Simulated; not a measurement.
# Pt6Zn2, PBEsol with spin-orbit coupling: a self-consistent calculation at fixed positions

Program: an electronic-structure code (development build), plane waves with its own PAW datasets. The cell is strained, with displaced atoms. It was generated, and needn't be a real material.

## Input

Lengths are in Å, energies in eV and positions fractional. Keys for the starting density, mixing and convergence are left out.

```yaml
crystal:
  lattice:
    - [3.851395, 0.00425, -4.07782]
    - [0.027307, 3.80057, 0.023057]
    - [3.787959, 0.050365, 4.014384]
  atoms:
    - { symbol: Pt, position: [0.25128, 0.481237, 0.745485] }
    - { symbol: Pt, position: [0.731908, 0.507385, 0.24716] }
    - { symbol: Pt, position: [0.979531, 0.996869, 0.510425] }
    - { symbol: Pt, position: [0.522683, 0.997005, 0.999594] }
    - { symbol: Pt, position: [0.256554, 0.510696, 0.249336] }
    - { symbol: Pt, position: [0.748009, 0.517285, 0.768477] }
    - { symbol: Zn, position: [0.010258, 0.010877, 0.992673] }
    - { symbol: Zn, position: [0.472894, 0.010391, 0.484997] }
kpoints:
  mp_grid: { grid: [3, 5, 3], shift: [0.0, 0.0, 0.5] }
magnetization:
  noncollinear: true
  spin_orbit: true
scf:
  occupations: { method: fermi_dirac }
hamiltonian:
  pseudopotentials: { kind: paw_fr }
  xc: pbesol
basis:
  ecutwfc: 420
```

## Result

- Free energy: -81070.5253 eV per cell, -10133.8157 eV per atom (its zero depends on the PAW datasets)
- Energy extrapolated to zero smearing: -81070.4154 eV per cell
- Valence electrons: 132
- k-points at the start of the run: 23
- Spin: spinor wavefunctions, with every site's spin moment under 0.01 μB

Electrons near each atom are the smooth valence density's integral over a sphere (radii in Å: Pt 1.40, Zn 1.40). The spheres may overlap, only waves up to 11 Å⁻¹ are summed, and the values aren't ionic charges.

| Atom | Electrons |
|---|---|
| Pt 1 | 17.09 |
| Pt 2 | 17.16 |
| Pt 3 | 17.05 |
| Pt 4 | 17.19 |
| Pt 5 | 17.11 |
| Pt 6 | 17.13 |
| Zn 7 | 11.53 |
| Zn 8 | 11.57 |

Long-wave Fourier components of the smooth valence density, as its integral over the cell times exp(-iG·r), in electrons:

| h k l | d, Å | Re | Im |
|---|---|---|---|
| 1 0 0 | 5.600 | -2.53 | 1.57 |
| 0 0 1 | 5.510 | 1.73 | 0.43 |
| 1 0 -1 | 4.045 | -7.30 | -0.67 |
| 1 0 1 | 3.819 | -7.30 | 7.11 |
| 0 1 0 | 3.800 | -6.88 | 0.58 |
| 0 1 1 | 3.156 | 0.18 | 0.71 |
| 1 1 0 | 3.148 | -0.41 | 0.98 |
| 1 -1 0 | 3.141 | 4.61 | 1.21 |
| 0 1 -1 | 3.101 | -2.51 | -0.39 |
| 2 0 0 | 2.800 | -5.02 | -0.13 |
| 1 -1 -1 | 2.786 | -3.72 | -2.02 |
| 0 0 2 | 2.755 | -3.81 | 2.29 |
| 1 1 -1 | 2.753 | -3.65 | 0.01 |
| 1 1 1 | 2.713 | -3.92 | -4.00 |

This state isn't known to be the ground state.
